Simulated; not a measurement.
# WC, a composed functional: a self-consistent calculation at fixed positions

Program: an electronic-structure code (development build), plane waves with its own PAW datasets. The cell matches entry 1501516 of the Crystallography Open Database, at 0.961 times its volume per atom.

## Input

Lengths are in Å, energies in eV and positions fractional. Keys for the starting density, mixing and convergence are left out.

```yaml
crystal:
  lattice:
    - [2.86779902, 0.0, 0.0]
    - [-1.43389951, 2.48358362, 0.0]
    - [0.0, 0.0, 2.80046362]
  atoms:
    - { symbol: W, position: [0.0, 0.0, 0.0] }
    - { symbol: C, position: [0.66667, 0.3333, 0.5] }
kpoints:
  mp_grid: { grid: [7, 7, 6], shift: [0.0, 0.0, 0.0] }
magnetization:
  spin_polarized: false
scf:
  occupations: { method: methfessel_paxton, width: 0.2473 }
  lower_state_search: "off"
hamiltonian:
  pseudopotentials: { kind: paw }
  xc:
    exchange: { pbe: { weight: 1.0, kappa: 0.681, mu: 0.1149 } }
    correlation: pbe
basis:
  ecutwfc: 420
```

## Result

- Free energy: -10473.3510 eV per cell, -5236.6755 eV per atom (its zero depends on the PAW datasets)
- Energy extrapolated to zero smearing: -10473.3507 eV per cell
- Valence electrons: 18
- k-points at the start of the run: 100
- Spin: not polarised

Electrons near each atom are the smooth valence density's integral over a sphere (radii in Å: W 1.40, C 1.06). The spheres may overlap, only waves up to 11 Å⁻¹ are summed, and the values aren't ionic charges.

| Atom | Electrons |
|---|---|
| W 1 | 13.18 |
| C 2 | 4.15 |

Long-wave Fourier components of the smooth valence density, as its integral over the cell times exp(-iG·r), in electrons:

| h k l | d, Å | Re | Im |
|---|---|---|---|
| 0 0 1 | 2.800 | 4.56 | 0.00 |
| 1 0 0 | 2.484 | 4.76 | 1.57 |
| 1 -1 0 | 2.484 | 4.76 | -1.57 |
| 0 1 0 | 2.484 | 4.76 | -1.57 |
| 1 0 1 | 1.858 | 3.79 | -0.88 |
| 1 0 -1 | 1.858 | 3.79 | -0.88 |
| 1 -1 1 | 1.858 | 3.79 | 0.88 |
| 1 -1 -1 | 1.858 | 3.79 | 0.88 |
| 0 1 1 | 1.858 | 3.79 | 0.88 |
| 0 1 -1 | 1.858 | 3.79 | 0.88 |
| 2 -1 0 | 1.434 | 1.94 | 0.00 |
| 1 1 0 | 1.434 | 1.94 | 0.00 |
| 1 -2 0 | 1.434 | 1.94 | 0.00 |
| 0 0 2 | 1.400 | 1.75 | 0.00 |

This state isn't known to be the ground state.
